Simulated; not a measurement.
# ZrAu2, r2SCAN: a self-consistent calculation at fixed positions

Program: an electronic-structure code (development build), plane waves with its own PAW datasets. The cell is a known structure type with other elements put in, then strained and with its atoms displaced. It was generated, and needn't be a real material.

## Input

Lengths are in Å, energies in eV and positions fractional. Keys for the starting density, mixing and convergence are left out.

```yaml
crystal:
  lattice:
    - [-0.022901, 3.428679, -0.023195]
    - [3.380163, -0.022901, 0.040706]
    - [1.626632, 1.732519, -4.408649]
  atoms:
    - { symbol: Zr, position: [0.107048, 0.027851, 0.934959] }
    - { symbol: Au, position: [0.343532, 0.380192, 0.283081] }
    - { symbol: Au, position: [0.660981, 0.603939, 0.760924] }
kpoints:
  mp_grid: { grid: [6, 6, 4], shift: [0.0, 0.0, 0.5] }
magnetization:
  spin_polarized: false
scf:
  occupations: { method: fermi_dirac, width: 0.0423 }
  lower_state_search: "off"
hamiltonian:
  pseudopotentials: { kind: paw }
  xc: r2scan
basis:
  ecutwfc: 500
```

## Result

- Free energy: -30520.0147 eV per cell, -10173.3382 eV per atom (its zero depends on the PAW datasets)
- Energy extrapolated to zero smearing: -30520.0084 eV per cell
- Valence electrons: 50
- k-points at the start of the run: 72
- Spin: not polarised

Electrons near each atom are the smooth valence density's integral over a sphere (radii in Å: Zr 1.40, Au 1.40). The spheres may overlap, only waves up to 11 Å⁻¹ are summed, and the values aren't ionic charges.

| Atom | Electrons |
|---|---|
| Zr 1 | 10.59 |
| Au 2 | 18.27 |
| Au 3 | 18.60 |

Long-wave Fourier components of the smooth valence density, as the integral over the cell of the density times exp(-iG·r), in electrons:

| h k l | d, Å | Re | Im |
|---|---|---|---|
| 0 0 1 | 4.416 | 5.60 | 3.61 |
| 1 0 1 | 3.210 | -13.5 | 1.33 |
| 1 0 0 | 3.182 | -8.45 | -3.82 |
| 0 1 0 | 3.181 | -12.5 | -2.07 |
| 0 1 1 | 3.131 | -8.30 | 2.75 |
| 1 -1 0 | 2.423 | 21.6 | -3.20 |
| 1 1 1 | 2.391 | 22.1 | -3.68 |
| 1 0 2 | 2.248 | 14.4 | -2.56 |
| 0 1 -1 | 2.246 | 14.7 | 0.02 |
| 1 0 -1 | 2.219 | 16.2 | -1.60 |
| 0 0 2 | 2.208 | -13.1 | 7.32 |
| 0 1 2 | 2.194 | 16.4 | -0.81 |
| 1 -1 1 | 2.148 | 7.09 | -1.08 |
| 1 1 0 | 2.109 | 0.42 | -2.70 |

This state isn't known to be the ground state.
